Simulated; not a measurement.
# As2C6N6, PBE: a self-consistent calculation at fixed positions

Program: an electronic-structure code (development build), plane waves with its own PAW datasets. The cell matches entry 2310572 of the Crystallography Open Database, at 0.998 times its volume per atom.

## Input

Lengths are in Å, energies in eV and positions fractional. Keys for the starting density, mixing and convergence are left out.

```yaml
crystal:
  lattice:
    - [4.592589, 3.44819, 0.0]
    - [4.592589, -3.44819, 0.0]
    - [1.731661, 0.0, -8.745529]
  atoms:
    - { symbol: As, position: [0.2904, 0.2904, 0.7384] }
    - { symbol: As, position: [0.7096, 0.7096, 0.2616] }
    - { symbol: C, position: [0.439, 0.019, 0.638] }
    - { symbol: C, position: [0.981, 0.561, 0.362] }
    - { symbol: "N", position: [0.379, 0.987, 0.051] }
    - { symbol: "N", position: [0.013, 0.621, 0.949] }
    - { symbol: C, position: [0.99, 0.236, 0.745] }
    - { symbol: C, position: [0.764, 0.01, 0.255] }
    - { symbol: "N", position: [0.795, 0.221, 0.755] }
    - { symbol: "N", position: [0.779, 0.205, 0.245] }
    - { symbol: "N", position: [0.515, 0.861, 0.557] }
    - { symbol: "N", position: [0.139, 0.485, 0.443] }
    - { symbol: C, position: [0.348, 0.078, 0.93] }
    - { symbol: C, position: [0.922, 0.652, 0.07] }
kpoints:
  mp_grid: { grid: [4, 4, 2], shift: [0.5, 0.5, 0.0] }
magnetization:
  spin_polarized: false
scf:
  occupations: { method: fermi_dirac }
  lower_state_search: "off"
hamiltonian:
  pseudopotentials: { kind: paw }
  xc: pbe
basis:
  ecutwfc: 420
```

## Result

- Free energy: -13511.7498 eV per cell, -965.1250 eV per atom (its zero depends on the PAW datasets)
- Energy extrapolated to zero smearing: -13511.7498 eV per cell
- Valence electrons: 84
- k-points at the start of the run: 12
- Spin: not polarised

Electrons near each atom are the smooth valence density's integral over a sphere (radii in Å: As 1.40, C 1.06, N 1.02). The spheres may overlap, only waves up to 11 Å⁻¹ are summed, and the values aren't ionic charges.

| Atom | Electrons |
|---|---|
| As 1 | 14.67 |
| As 2 | 14.67 |
| C 3 | 4.63 |
| C 4 | 4.63 |
| N 5 | 5.30 |
| N 6 | 5.30 |
| C 7 | 4.87 |
| C 8 | 4.87 |
| N 9 | 5.30 |
| N 10 | 5.30 |
| N 11 | 5.16 |
| N 12 | 5.16 |
| C 13 | 4.74 |
| C 14 | 4.74 |

Long-wave Fourier components of the smooth valence density, as its integral over the cell times exp(-iG·r), in electrons:

| h k l | d, Å | Re | Im |
|---|---|---|---|
| 0 0 1 | 8.745 | 0.07 | 0.00 |
| 0 1 0 | 5.476 | 0.00 | -3.70 |
| 1 0 0 | 5.476 | 0.00 | 3.70 |
| 0 1 1 | 4.910 | 31.5 | 4.15 |
| 1 0 1 | 4.910 | 31.5 | -4.15 |
| 1 1 0 | 4.505 | -34.6 | 0.00 |
| 0 1 -1 | 4.413 | -23.2 | -2.51 |
| 1 0 -1 | 4.413 | -23.2 | 2.51 |
| 0 0 2 | 4.373 | -22.2 | 0.00 |
| 1 1 1 | 4.365 | -1.64 | 0.00 |
| 1 1 -1 | 3.721 | 3.51 | 0.00 |
| 0 1 2 | 3.633 | 0.03 | 5.04 |
| 1 0 2 | 3.633 | 0.03 | -5.04 |
| 1 1 2 | 3.495 | -4.68 | 0.00 |

This state isn't known to be the ground state.
